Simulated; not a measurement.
# ErB2, LDA: a self-consistent calculation at fixed positions

Program: an electronic-structure code (development build), plane waves with its own PAW datasets. The cell is a known structure type with other elements put in, at an estimated volume. It was generated, and needn't be a real material.

## Input

Lengths are in Å, energies in eV and positions fractional. Keys for the starting density, mixing and convergence are left out.

```yaml
crystal:
  lattice:
    - [1.713207, 2.967357, 0.0]
    - [-1.713207, 2.967357, 0.0]
    - [0.0, 0.0, 3.651735]
  atoms:
    - { symbol: Er, position: [0.0, 0.0, 0.0] }
    - { symbol: B, position: [0.3333, 0.3334, 0.5] }
    - { symbol: B, position: [0.6666, 0.6667, 0.5] }
kpoints:
  mp_grid: { grid: [6, 6, 5], shift: [0.0, 0.0, 0.5] }
magnetization:
  spin_polarized: false
scf:
  occupations: { method: fermi_dirac }
  lower_state_search: "off"
hamiltonian:
  pseudopotentials: { kind: paw }
  xc: lda
basis:
  ecutwfc: 420
```

## Result

- Free energy: -12162.5683 eV per cell, -4054.1894 eV per atom (its zero depends on the PAW datasets)
- Energy extrapolated to zero smearing: -12162.3105 eV per cell
- Valence electrons: 28
- k-points at the start of the run: 39
- Spin: not polarised

Electrons near each atom are the smooth valence density's integral over a sphere (radii in Å: Er 1.40, B 1.15). The spheres may overlap, only waves up to 11 Å⁻¹ are summed, and the values aren't ionic charges.

| Atom | Electrons |
|---|---|
| Er 1 | 20.21 |
| B 2 | 2.80 |
| B 3 | 2.80 |

Long-wave Fourier components of the smooth valence density, as its integral over the cell times exp(-iG·r), in electrons:

| h k l | d, Å | Re | Im |
|---|---|---|---|
| 0 0 1 | 3.652 | 12.7 | 0.00 |
| 0 1 0 | 2.967 | 13.0 | 0.00 |
| 1 0 0 | 2.967 | 13.0 | 0.00 |
| 1 1 0 | 2.967 | 13.0 | 0.00 |
| 0 1 1 | 2.303 | 12.6 | 0.00 |
| 0 1 -1 | 2.303 | 12.6 | 0.00 |
| 1 0 1 | 2.303 | 12.6 | 0.00 |
| 1 0 -1 | 2.303 | 12.6 | 0.00 |
| 1 1 1 | 2.303 | 12.6 | 0.00 |
| 1 1 -1 | 2.303 | 12.6 | 0.00 |
| 0 0 2 | 1.826 | 9.59 | 0.00 |
| 1 -1 0 | 1.713 | 8.62 | 0.00 |
| 1 2 0 | 1.713 | 8.62 | 0.00 |
| 2 1 0 | 1.713 | 8.62 | 0.00 |

This state isn't known to be the ground state.
